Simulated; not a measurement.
# Sr2Ir4, a composed functional: a self-consistent calculation at fixed positions

Program: an electronic-structure code (development build), plane waves with its own PAW datasets. The cell is a known structure type with other elements put in, at an estimated volume. It was generated, and needn't be a real material.

## Input

Lengths are in Å, energies in eV and positions fractional. Keys for the starting density, mixing and convergence are left out.

```yaml
crystal:
  lattice:
    - [0.0, 5.14682, 0.0]
    - [4.519198, -2.57341, 0.0]
    - [0.0, 0.0, -5.102719]
  atoms:
    - { symbol: Sr, position: [0.22, 0.0, 0.75] }
    - { symbol: Sr, position: [0.78, 0.0, 0.25] }
    - { symbol: Ir, position: [0.887, 0.334, 0.75] }
    - { symbol: Ir, position: [0.113, 0.666, 0.25] }
    - { symbol: Ir, position: [0.447, 0.334, 0.25] }
    - { symbol: Ir, position: [0.553, 0.666, 0.75] }
kpoints:
  mp_grid: { grid: [3, 3, 2], shift: [0, 0, 0] }
magnetization:
  spin_polarized: false
scf:
  occupations: { method: cold, width: 0.0366 }
hamiltonian:
  pseudopotentials: { kind: paw }
  xc:
    exchange: pbe
    correlation: pbe
    exx: { coeff: 0.437, omega: 0.236 }
basis:
  ecutwfc: 420
```

## Result

The hybrid ran on the mesh above. Its free energy and density were then corrected to a 4×4×4 mesh, by adding the change that a PBE run showed between the two meshes.

- Free energy: -54843.8643 eV per cell, -9140.6440 eV per atom (its zero depends on the PAW datasets)
- Valence electrons: 88
- k-points at the start of the run: 8
- Spin: not polarised

Electrons near each atom are the smooth valence density's integral over a sphere (radii in Å: Sr 1.40, Ir 1.40). The spheres may overlap, only waves up to 11 Å⁻¹ are summed, and the values aren't ionic charges.

| Atom | Electrons |
|---|---|
| Sr 1 | 8.32 |
| Sr 2 | 8.32 |
| Ir 3 | 15.79 |
| Ir 4 | 15.79 |
| Ir 5 | 15.79 |
| Ir 6 | 15.79 |

Long-wave Fourier components of the smooth valence density, as its integral over the cell times exp(-iG·r), in electrons:

| h k l | d, Å | Re | Im |
|---|---|---|---|
| 0 1 0 | 4.519 | -13.3 | 0.00 |
| 1 0 0 | 4.473 | -2.43 | 0.00 |
| 1 -1 0 | 4.473 | -2.43 | 0.00 |
| 1 0 1 | 3.363 | -11.3 | 0.00 |
| 1 0 -1 | 3.363 | 11.3 | 0.00 |
| 1 -1 1 | 3.363 | -11.3 | 0.00 |
| 1 -1 -1 | 3.363 | 11.3 | 0.00 |
| 1 1 0 | 2.600 | 7.75 | 0.00 |
| 1 -2 0 | 2.600 | 7.75 | 0.00 |
| 2 -1 0 | 2.573 | -38.2 | 0.00 |
| 0 0 2 | 2.551 | -40.5 | 0.00 |
| 1 1 1 | 2.317 | 34.7 | 0.00 |
| 1 1 -1 | 2.317 | -34.7 | 0.00 |
| 1 -2 1 | 2.317 | 34.7 | 0.00 |

This state isn't known to be the ground state.
